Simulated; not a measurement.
# Y3Os3Mg3, r2SCAN with spin-orbit coupling: a self-consistent calculation at fixed positions

Program: an electronic-structure code (development build), plane waves with its own PAW datasets. The cell is a known structure type with other elements put in, then strained and with its atoms displaced. It was generated, and needn't be a real material.

## Input

Lengths are in Å, energies in eV and positions fractional. Keys for the starting density, mixing and convergence are left out.

```yaml
crystal:
  lattice:
    - [3.57598, 6.346646, -0.092335]
    - [-3.573162, 6.345019, 0.061711]
    - [-0.093682, -0.010752, 4.254834]
  atoms:
    - { symbol: "Y", position: [0.540923, 0.430317, 0.476521] }
    - { symbol: "Y", position: [0.382382, 0.029857, 0.468674] }
    - { symbol: "Y", position: [0.012708, 0.565877, 0.472236] }
    - { symbol: Os, position: [0.330123, 0.335989, 0.978436] }
    - { symbol: Os, position: [0.66654, 0.650016, 0.032574] }
    - { symbol: Os, position: [0.977091, 0.003339, 0.496902] }
    - { symbol: Mg, position: [0.263381, 0.7462, 0.022234] }
    - { symbol: Mg, position: [0.748936, 0.997426, 0.003431] }
    - { symbol: Mg, position: [0.989209, 0.260529, 0.023138] }
kpoints:
  mp_grid: { grid: [3, 3, 4], shift: [0.5, 0.5, 0.0] }
magnetization:
  noncollinear: true
  spin_orbit: true
scf:
  occupations: { method: fermi_dirac }
hamiltonian:
  pseudopotentials: { kind: paw_fr }
  xc: r2scan
basis:
  ecutwfc: 500
```

## Result

- Free energy: -51461.9294 eV per cell, -5717.9922 eV per atom (its zero depends on the PAW datasets)
- Energy extrapolated to zero smearing: -51461.8201 eV per cell
- Valence electrons: 111
- k-points at the start of the run: 19
- Spin: spinor wavefunctions, with every site's spin moment under 0.01 μB

Electrons near each atom are the smooth valence density's integral over a sphere (radii in Å: Y 1.40, Os 1.40, Mg 1.40). The spheres may overlap, only waves up to 11 Å⁻¹ are summed, and the values aren't ionic charges.

| Atom | Electrons |
|---|---|
| Y 1 | 8.94 |
| Y 2 | 8.87 |
| Y 3 | 8.93 |
| Os 4 | 14.94 |
| Os 5 | 14.80 |
| Os 6 | 14.76 |
| Mg 7 | 9.20 |
| Mg 8 | 9.14 |
| Mg 9 | 9.21 |

Long-wave Fourier components of the smooth valence density, as its integral over the cell times exp(-iG·r), in electrons:

| h k l | d, Å | Re | Im |
|---|---|---|---|
| 1 1 0 | 6.346 | 3.30 | 1.65 |
| 1 0 0 | 6.226 | 1.94 | -1.94 |
| 0 1 0 | 6.225 | -0.75 | -2.68 |
| 0 0 1 | 4.252 | 14.7 | -7.44 |
| 2 1 0 | 3.641 | 14.0 | -1.16 |
| 1 2 0 | 3.640 | 17.4 | 8.20 |
| 1 0 -1 | 3.579 | -11.5 | 2.00 |
| 1 -1 0 | 3.572 | 18.5 | 6.03 |
| 0 1 1 | 3.571 | -7.34 | 1.91 |
| 1 1 -1 | 3.540 | -3.99 | -2.87 |
| 1 1 1 | 3.524 | -12.3 | -2.90 |
| 0 1 -1 | 3.454 | -12.5 | 0.09 |
| 1 0 1 | 3.447 | -7.70 | 1.71 |
| 2 2 0 | 3.173 | 1.52 | 2.12 |

A later search on this cell and these settings reached a lower state, so the state above isn't the ground state.
